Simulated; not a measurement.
# Ba2F2Zn2Sb, PBE: a self-consistent calculation at fixed positions

Program: an electronic-structure code (development build), plane waves with its own PAW datasets. The cell is a crystal's, with a point defect. It was generated, and needn't be a real material.

## Input

Lengths are in Å, energies in eV and positions fractional. Keys for the starting density, mixing and convergence are left out.

```yaml
crystal:
  lattice:
    - [4.603161, -0.014307, -0.002831]
    - [-0.014307, 4.465182, 0.10498]
    - [-0.006237, 0.231299, 9.933172]
  atoms:
    - { symbol: Ba, position: [0.744588, 0.724251, 0.370812] }
    - { symbol: Ba, position: [0.260112, 0.270218, 0.606565] }
    - { symbol: F, position: [0.134249, 0.772668, 0.492522] }
    - { symbol: F, position: [0.683562, 0.248652, 0.491894] }
    - { symbol: Zn, position: [0.208513, 0.654455, 0.993324] }
    - { symbol: Zn, position: [0.765805, 0.212128, 0.990372] }
    - { symbol: Sb, position: [0.272745, 0.239208, 0.169288] }
kpoints:
  mp_grid: { grid: [4, 4, 2], shift: [0.5, 0.5, 0.5] }
magnetization:
  spin_polarized: false
scf:
  occupations: { method: cold, width: 0.0458 }
  lower_state_search: "off"
hamiltonian:
  pseudopotentials: { kind: paw }
  xc: pbe
basis:
  ecutwfc: 420
```

## Result

- Free energy: -26643.0603 eV per cell, -3806.1515 eV per atom (its zero depends on the PAW datasets)
- Energy extrapolated to zero smearing: -26643.0588 eV per cell
- Valence electrons: 73
- k-points at the start of the run: 16
- Spin: not polarised

Electrons near each atom are the smooth valence density's integral over a sphere (radii in Å: Ba 1.40, F 0.96, Zn 1.40, Sb 1.40). The spheres may overlap, only waves up to 11 Å⁻¹ are summed, and the values aren't ionic charges.

| Atom | Electrons |
|---|---|
| Ba 1 | 7.50 |
| Ba 2 | 7.41 |
| F 3 | 6.77 |
| F 4 | 6.76 |
| Zn 5 | 11.01 |
| Zn 6 | 10.91 |
| Sb 7 | 13.15 |

Long-wave Fourier components of the smooth valence density, as its integral over the cell times exp(-iG·r), in electrons:

| h k l | d, Å | Re | Im |
|---|---|---|---|
| 0 0 1 | 9.925 | 3.38 | -12.9 |
| 0 0 2 | 4.963 | 27.9 | -6.36 |
| 1 0 0 | 4.603 | 3.05 | -10.2 |
| 0 1 0 | 4.462 | -3.22 | -13.1 |
| 1 0 -1 | 4.178 | 4.06 | -7.06 |
| 1 0 1 | 4.174 | -1.09 | -4.11 |
| 0 1 1 | 4.142 | -4.98 | -6.76 |
| 0 1 -1 | 4.000 | -0.19 | -5.50 |
| 0 1 2 | 3.398 | -18.6 | 1.80 |
| 1 0 -2 | 3.377 | 22.4 | 3.40 |
| 1 0 2 | 3.373 | -11.6 | 6.80 |
| 0 0 3 | 3.308 | 1.01 | 2.59 |
| 0 1 -2 | 3.243 | 12.8 | 3.30 |
| 1 -1 0 | 3.214 | -8.49 | -3.06 |

This state isn't known to be the ground state.
